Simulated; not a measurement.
# Os2As4, PBE: a self-consistent calculation at fixed positions

Program: an electronic-structure code (development build), plane waves with its own PAW datasets. The cell is strained, with displaced atoms. It was generated, and needn't be a real material.

## Input

Lengths are in Å, energies in eV and positions fractional. Keys for the starting density, mixing and convergence are left out.

```yaml
crystal:
  lattice:
    - [5.479382, 0.04842, 0.01178]
    - [0.055306, 6.223488, -0.061221]
    - [0.006524, -0.029686, 3.074985]
  atoms:
    - { symbol: Os, position: [0.99031, 0.98819, 0.012998] }
    - { symbol: Os, position: [0.50693, 0.499906, 0.509567] }
    - { symbol: As, position: [0.179338, 0.3926, 0.017291] }
    - { symbol: As, position: [0.846988, 0.660707, 0.020384] }
    - { symbol: As, position: [0.684248, 0.124103, 0.481783] }
    - { symbol: As, position: [0.328371, 0.872697, 0.502953] }
kpoints:
  mp_grid: { grid: [4, 3, 6], shift: [0.0, 0.0, 0.5] }
magnetization:
  spin_polarized: false
scf:
  occupations: { method: fermi_dirac }
  lower_state_search: "off"
hamiltonian:
  pseudopotentials: { kind: paw }
  xc: pbe
basis:
  ecutwfc: 420
```

## Result

- Free energy: -42194.0133 eV per cell, -7032.3356 eV per atom (its zero depends on the PAW datasets)
- Energy extrapolated to zero smearing: -42194.0086 eV per cell
- Valence electrons: 92
- k-points at the start of the run: 36
- Spin: not polarised

Electrons near each atom are the smooth valence density's integral over a sphere (radii in Å: Os 1.40, As 1.40). The spheres may overlap, only waves up to 11 Å⁻¹ are summed, and the values aren't ionic charges.

| Atom | Electrons |
|---|---|
| Os 1 | 15.29 |
| Os 2 | 14.96 |
| As 3 | 14.28 |
| As 4 | 14.52 |
| As 5 | 14.41 |
| As 6 | 14.30 |

Long-wave Fourier components of the smooth valence density, as the integral over the cell of the density times exp(-iG·r), in electrons:

| h k l | d, Å | Re | Im |
|---|---|---|---|
| 0 1 0 | 6.222 | 1.21 | 4.17 |
| 1 0 0 | 5.479 | 1.63 | 0.76 |
| 1 1 0 | 4.149 | 8.67 | 6.65 |
| 1 -1 0 | 4.076 | 8.22 | 1.08 |
| 0 2 0 | 3.111 | 16.2 | 2.24 |
| 0 0 1 | 3.075 | -0.06 | -3.60 |
| 0 1 -1 | 2.778 | -8.58 | 2.95 |
| 2 0 0 | 2.739 | -4.50 | 2.83 |
| 0 1 1 | 2.735 | -9.50 | 2.14 |
| 1 2 0 | 2.726 | 30.4 | -4.31 |
| 1 0 1 | 2.686 | 34.7 | -2.80 |
| 1 -2 0 | 2.685 | -32.8 | -3.64 |
| 1 0 -1 | 2.676 | 32.2 | 1.04 |
| 2 1 0 | 2.524 | -23.0 | 5.17 |

This state isn't known to be the ground state.
